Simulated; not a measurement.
# Sb4Lu2, a composed functional: a self-consistent calculation at fixed positions

Program: an electronic-structure code (development build), plane waves with its own PAW datasets. The cell is a known structure type with other elements put in, at an estimated volume, with no exact symmetry. It was generated, and needn't be a real material.

## Input

Lengths are in Å, energies in eV and positions fractional. Keys for the starting density, mixing and convergence are left out.

```yaml
crystal:
  lattice:
    - [-0.03975261, 3.6329546, -0.04769878]
    - [5.22974138, -1.872512, -0.11719199]
    - [-0.78205745, 1.92152181, -7.43310488]
  atoms:
    - { symbol: Sb, position: [0.175868, 0.258166, 0.955246] }
    - { symbol: Sb, position: [0.846609, 0.732166, 0.040235] }
    - { symbol: Lu, position: [0.857637, 0.397246, 0.687895] }
    - { symbol: Lu, position: [0.160378, 0.607298, 0.310421] }
    - { symbol: Sb, position: [0.602436, 0.808511, 0.610109] }
    - { symbol: Sb, position: [0.386356, 0.194859, 0.396584] }
kpoints:
  mp_grid: { grid: [5, 4, 3], shift: [0.5, 0.0, 0.5] }
magnetization:
  spin_polarized: false
scf:
  occupations: { method: fermi_dirac, width: 0.013 }
  lower_state_search: "off"
hamiltonian:
  pseudopotentials: { kind: paw }
  xc: { exchange: slater, correlation: pbe }
basis:
  ecutwfc: 420
```

## Result

- Free energy: -53935.2542 eV per cell, -8989.2090 eV per atom (its zero depends on the PAW datasets)
- Energy extrapolated to zero smearing: -53935.2531 eV per cell
- Valence electrons: 110
- k-points at the start of the run: 31
- Spin: not polarised

Electrons near each atom are the smooth valence density's integral over a sphere (radii in Å: Sb 1.40, Lu 1.40). The spheres may overlap, only waves up to 11 Å⁻¹ are summed, and the values aren't ionic charges.

| Atom | Electrons |
|---|---|
| Sb 1 | 13.19 |
| Sb 2 | 13.20 |
| Lu 3 | 23.23 |
| Lu 4 | 23.19 |
| Sb 5 | 13.21 |
| Sb 6 | 13.22 |

Long-wave Fourier components of the smooth valence density, as its integral over the cell times exp(-iG·r), in electrons:

| h k l | d, Å | Re | Im |
|---|---|---|---|
| 0 0 1 | 7.425 | -12.6 | 0.73 |
| 0 1 0 | 5.196 | -27.6 | 0.33 |
| 0 1 -1 | 4.416 | -11.9 | 0.19 |
| 0 1 1 | 4.115 | 19.8 | 0.46 |
| 0 0 2 | 3.713 | -5.13 | 0.00 |
| 1 -1 1 | 3.397 | 19.0 | -2.34 |
| 1 -1 0 | 3.323 | -13.2 | 0.18 |
| 1 0 1 | 3.322 | -17.4 | 1.11 |
| 1 0 0 | 3.321 | 15.9 | -2.41 |
| 0 1 -2 | 3.134 | 9.08 | -1.37 |
| 0 1 2 | 2.919 | 29.4 | -0.47 |
| 1 -1 2 | 2.899 | 40.4 | -0.94 |
| 1 0 2 | 2.808 | 26.8 | -0.91 |
| 1 0 -1 | 2.806 | 38.6 | -0.50 |

This state isn't known to be the ground state.
